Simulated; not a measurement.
# Tl3Mg3Ce3, LDA: a self-consistent calculation at fixed positions

Program: an electronic-structure code (development build), plane waves with its own PAW datasets. The cell is a known structure type with other elements put in, at an estimated volume. It was generated, and needn't be a real material.

## Input

Lengths are in Å, energies in eV and positions fractional. Keys for the starting density, mixing and convergence are left out.

```yaml
crystal:
  lattice:
    - [4.029495, 6.979286, 0.0]
    - [-4.029495, 6.979286, 0.0]
    - [0.0, 0.0, 4.869441]
  atoms:
    - { symbol: Tl, position: [0.0, 0.0, 0.0] }
    - { symbol: Tl, position: [0.3333, 0.3334, 0.5] }
    - { symbol: Tl, position: [0.6667, 0.6666, 0.5] }
    - { symbol: Mg, position: [0.7572, 0.2428, 0.5] }
    - { symbol: Mg, position: [0.2428, 0.0, 0.5] }
    - { symbol: Mg, position: [0.0, 0.7572, 0.5] }
    - { symbol: Ce, position: [0.4224, 0.5776, 0.0] }
    - { symbol: Ce, position: [0.5776, 0.0, 0.0] }
    - { symbol: Ce, position: [0.0, 0.4224, 0.0] }
kpoints:
  mp_grid: { grid: [3, 3, 4], shift: [0.0, 0.0, 0.5] }
magnetization:
  spin_polarized: false
scf:
  occupations: { method: fermi_dirac }
  lower_state_search: "off"
hamiltonian:
  pseudopotentials: { kind: paw }
  xc: lda
basis:
  ecutwfc: 420
```

## Result

- Free energy: -58338.5762 eV per cell, -6482.0640 eV per atom (its zero depends on the PAW datasets)
- Energy extrapolated to zero smearing: -58338.0768 eV per cell
- Valence electrons: 105
- k-points at the start of the run: 8
- Spin: not polarised

Electrons near each atom are the smooth valence density's integral over a sphere (radii in Å: Tl 1.40, Mg 1.40, Ce 1.40). The spheres may overlap, only waves up to 11 Å⁻¹ are summed, and the values aren't ionic charges.

| Atom | Electrons |
|---|---|
| Tl 1 | 11.41 |
| Tl 2 | 11.42 |
| Tl 3 | 11.42 |
| Mg 4 | 8.83 |
| Mg 5 | 8.83 |
| Mg 6 | 8.83 |
| Ce 7 | 9.23 |
| Ce 8 | 9.23 |
| Ce 9 | 9.23 |

Long-wave Fourier components of the smooth valence density, as its integral over the cell times exp(-iG·r), in electrons:

| h k l | d, Å | Re | Im |
|---|---|---|---|
| 0 1 0 | 6.979 | 2.42 | 0.00 |
| 1 0 0 | 6.979 | 2.43 | 0.00 |
| 1 1 0 | 6.979 | 2.43 | 0.00 |
| 0 0 1 | 4.869 | -11.5 | 0.00 |
| 1 -1 0 | 4.029 | 11.8 | -3.29 |
| 1 2 0 | 4.029 | 11.8 | -3.29 |
| 2 1 0 | 4.029 | 11.8 | 3.29 |
| 0 1 1 | 3.994 | 4.13 | 0.00 |
| 0 1 -1 | 3.994 | 4.13 | 0.00 |
| 1 0 1 | 3.994 | 4.12 | 0.00 |
| 1 0 -1 | 3.994 | 4.12 | 0.00 |
| 1 1 1 | 3.994 | 4.12 | 0.00 |
| 1 1 -1 | 3.994 | 4.12 | 0.00 |
| 0 2 0 | 3.490 | 4.51 | 0.00 |

This state isn't known to be the ground state.
